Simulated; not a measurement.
# Sc2Te4, PBE: a self-consistent calculation at fixed positions

Program: an electronic-structure code (development build), plane waves with its own PAW datasets. The cell is a known structure type with other elements put in, at an estimated volume. It was generated, and needn't be a real material.

## Input

Lengths are in Å, energies in eV and positions fractional. Keys for the starting density, mixing and convergence are left out.

```yaml
crystal:
  lattice:
    - [3.94501, 0.0, 0.0]
    - [0.0, 5.473202, 0.0]
    - [0.0, 0.0, 6.41615]
  atoms:
    - { symbol: Sc, position: [0.0, 0.0, 0.0] }
    - { symbol: Sc, position: [0.5, 0.5, 0.5] }
    - { symbol: Te, position: [0.0, 0.22, 0.36] }
    - { symbol: Te, position: [0.5, 0.28, 0.86] }
    - { symbol: Te, position: [0.0, 0.78, 0.64] }
    - { symbol: Te, position: [0.5, 0.72, 0.14] }
kpoints:
  mp_grid: { grid: [5, 4, 3], shift: [0.0, 0.0, 0.5] }
magnetization:
  spin_polarized: false
scf:
  occupations: { method: fermi_dirac }
  lower_state_search: "off"
hamiltonian:
  pseudopotentials: { kind: paw }
  xc: pbe
basis:
  ecutwfc: 420
```

## Result

- Free energy: -32193.4338 eV per cell, -5365.5723 eV per atom (its zero depends on the PAW datasets)
- Energy extrapolated to zero smearing: -32193.3630 eV per cell
- Valence electrons: 86
- k-points at the start of the run: 18
- Spin: not polarised

Electrons near each atom are the smooth valence density's integral over a sphere (radii in Å: Sc 1.40, Te 1.40). The spheres may overlap, only waves up to 11 Å⁻¹ are summed, and the values aren't ionic charges.

| Atom | Electrons |
|---|---|
| Sc 1 | 10.11 |
| Sc 2 | 10.11 |
| Te 3 | 14.36 |
| Te 4 | 14.36 |
| Te 5 | 14.36 |
| Te 6 | 14.36 |

Long-wave Fourier components of the smooth valence density, as its integral over the cell times exp(-iG·r), in electrons:

| h k l | d, Å | Re | Im |
|---|---|---|---|
| 0 1 1 | 4.164 | 10.4 | 0.00 |
| 0 1 -1 | 4.164 | 10.4 | 0.00 |
| 1 0 1 | 3.361 | -12.3 | 0.00 |
| 1 0 -1 | 3.361 | -12.3 | 0.00 |
| 0 0 2 | 3.208 | 5.94 | 0.00 |
| 1 1 0 | 3.200 | 20.9 | 0.00 |
| 1 -1 0 | 3.200 | 20.9 | 0.00 |
| 1 1 1 | 2.864 | -27.3 | 0.00 |
| 1 1 -1 | 2.864 | 27.3 | 0.00 |
| 1 -1 1 | 2.864 | 27.3 | 0.00 |
| 1 -1 -1 | 2.864 | -27.3 | 0.00 |
| 0 1 2 | 2.768 | 33.7 | 0.00 |
| 0 1 -2 | 2.768 | -33.7 | 0.00 |
| 0 2 0 | 2.737 | -20.6 | 0.00 |

This state isn't known to be the ground state.
